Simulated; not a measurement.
# Ru3B2Ce, PBEsol: a self-consistent calculation at fixed positions

Program: an electronic-structure code (development build), plane waves with its own PAW datasets. The cell is strained, with displaced atoms. It was generated, and needn't be a real material.

## Input

Lengths are in Å, energies in eV and positions fractional. Keys for the starting density, mixing and convergence are left out.

```yaml
crystal:
  lattice:
    - [5.43517042, 0.01000696, 0.01927084]
    - [-2.70891894, 4.68433509, 0.01752447]
    - [0.01042864, 0.01697167, 2.95059702]
  atoms:
    - { symbol: Ru, position: [0.475626, 0.98457532, 0.47451001] }
    - { symbol: Ru, position: [0.51345632, 0.50929403, 0.51089772] }
    - { symbol: Ru, position: [0.01474041, 0.49717652, 0.51208878] }
    - { symbol: B, position: [0.33192386, 0.64717265, 0.00249656] }
    - { symbol: B, position: [0.67035544, 0.32986585, 0.99964125] }
    - { symbol: Ce, position: [0.03145935, 0.99453012, 0.03606367] }
kpoints:
  mp_grid: { grid: [4, 4, 6], shift: [0.5, 0.0, 0.5] }
magnetization:
  spin_polarized: false
scf:
  occupations: { method: fermi_dirac, width: 0.0128 }
  lower_state_search: "off"
hamiltonian:
  pseudopotentials: { kind: paw }
  xc: pbesol
basis:
  ecutwfc: 420
```

## Result

- Free energy: -24242.2902 eV per cell, -4040.3817 eV per atom (its zero depends on the PAW datasets)
- Energy extrapolated to zero smearing: -24242.2887 eV per cell
- Valence electrons: 66
- k-points at the start of the run: 48
- Spin: not polarised

Electrons near each atom are the smooth valence density's integral over a sphere (radii in Å: Ru 1.40, B 1.15, Ce 1.40). The spheres may overlap, only waves up to 11 Å⁻¹ are summed, and the values aren't ionic charges.

| Atom | Electrons |
|---|---|
| Ru 1 | 15.71 |
| Ru 2 | 15.74 |
| Ru 3 | 15.74 |
| B 4 | 3.45 |
| B 5 | 3.22 |
| Ce 6 | 9.62 |

Long-wave Fourier components of the smooth valence density, as its integral over the cell times exp(-iG·r), in electrons:

| h k l | d, Å | Re | Im |
|---|---|---|---|
| 1 0 0 | 4.710 | -7.11 | -3.65 |
| 1 -1 0 | 4.695 | -7.14 | -1.32 |
| 0 1 0 | 4.689 | -7.38 | 1.88 |
| 0 0 1 | 2.950 | -21.3 | -1.18 |
| 2 -1 0 | 2.717 | -3.14 | 2.77 |
| 1 1 0 | 2.714 | -2.68 | -3.21 |
| 1 -2 0 | 2.706 | -3.07 | -2.39 |
| 1 0 1 | 2.514 | 9.49 | 1.32 |
| 0 1 1 | 2.510 | 10.2 | -4.21 |
| 1 -1 1 | 2.498 | 9.51 | -0.28 |
| 1 -1 -1 | 2.498 | 10.1 | -1.37 |
| 1 0 -1 | 2.487 | 10.0 | 0.04 |
| 0 1 -1 | 2.484 | 9.75 | 2.06 |
| 2 0 0 | 2.355 | 22.9 | -1.37 |

This state isn't known to be the ground state.
